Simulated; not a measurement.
# PtCoF6, PBE with spin-orbit coupling: a self-consistent calculation at fixed positions

Program: an electronic-structure code (development build), plane waves with its own PAW datasets. The cell is strained, with displaced atoms. It was generated, and needn't be a real material.

## Input

Lengths are in Å, energies in eV and positions fractional. Keys for the starting density, mixing and convergence are left out.

```yaml
crystal:
  lattice:
    - [4.922008, 0.133455, 0.061304]
    - [-2.345429, 4.068387, 0.093155]
    - [-0.02061, -2.625122, 4.725873]
  atoms:
    - { symbol: Pt, position: [0.996077, 0.993671, 0.995715] }
    - { symbol: Co, position: [0.507543, 0.001926, 0.500605], spin: 3, spin_axis: [-0.00381, -0.48559, 0.87418] }
    - { symbol: F, position: [0.235145, 0.867718, 0.748053] }
    - { symbol: F, position: [0.875586, 0.105216, 0.750651] }
    - { symbol: F, position: [0.652442, 0.528085, 0.751257] }
    - { symbol: F, position: [0.772728, 0.124888, 0.249631] }
    - { symbol: F, position: [0.125914, 0.878068, 0.247971] }
    - { symbol: F, position: [0.365973, 0.480396, 0.247182] }
kpoints:
  mp_grid: { grid: [4, 5, 4], shift: [0.0, 0.5, 0.5] }
magnetization:
  noncollinear: true
  spin_orbit: true
scf:
  occupations: { method: gaussian, width: 0.1146 }
hamiltonian:
  pseudopotentials: { kind: paw_fr }
  xc: pbe
basis:
  ecutwfc: 420
```

## Result

- Free energy: -22528.7209 eV per cell, -2816.0901 eV per atom (its zero depends on the PAW datasets)
- Energy extrapolated to zero smearing: -22528.7209 eV per cell
- Valence electrons: 77
- k-points at the start of the run: 80
- Spin: spinor wavefunctions
- Total spin moment of the cell: about (-2.0, -2.0, 0.8) μB

Electrons near each atom are the smooth valence density's integral over a sphere (radii in Å: Pt 1.40, Co 1.39, F 0.96). The spheres may overlap, only waves up to 11 Å⁻¹ are summed, and the values aren't ionic charges. The spin moments are the program's own, under a smooth weight round each atom that overlaps its neighbours', so an atom can show some of a neighbour's spin and they needn't add up to the total.

| Atom | Electrons | Spin moment (x, y, z), μB |
|---|---|---|
| Pt 1 | 18.26 | -0.06, -0.03, 0.02 |
| Co 2 | 16.64 | -1.71, -1.76, 0.66 |
| F 3 | 6.78 | -0.10, -0.10, 0.04 |
| F 4 | 6.85 | -0.10, -0.09, 0.03 |
| F 5 | 6.77 | -0.09, -0.08, 0.03 |
| F 6 | 6.80 | -0.11, -0.10, 0.04 |
| F 7 | 6.79 | -0.09, -0.09, 0.03 |
| F 8 | 6.72 | -0.09, -0.09, 0.04 |

Long-wave Fourier components of the smooth valence density, as the integral over the cell of the density times exp(-iG·r), in electrons:

| h k l | d, Å | Re | Im |
|---|---|---|---|
| 0 0 1 | 4.801 | -0.24 | 0.41 |
| 1 0 0 | 4.201 | 1.75 | 1.33 |
| 1 -1 0 | 3.977 | 1.11 | 0.33 |
| 0 1 -1 | 3.908 | 1.54 | -0.02 |
| 0 1 0 | 3.670 | 31.1 | 1.31 |
| 1 0 -1 | 3.632 | 31.4 | -0.89 |
| 1 -1 1 | 3.565 | 30.8 | -0.36 |
| 1 0 1 | 2.837 | 16.8 | 0.16 |
| 1 -1 -1 | 2.726 | 16.9 | -0.72 |
| 0 1 -2 | 2.640 | 16.2 | -0.94 |
| 2 -1 0 | 2.458 | 6.12 | 0.07 |
| 1 1 -1 | 2.458 | 6.46 | 0.53 |
| 0 1 1 | 2.427 | -4.72 | 0.93 |
| 0 0 2 | 2.401 | -8.82 | 0.06 |

This state isn't known to be the ground state.
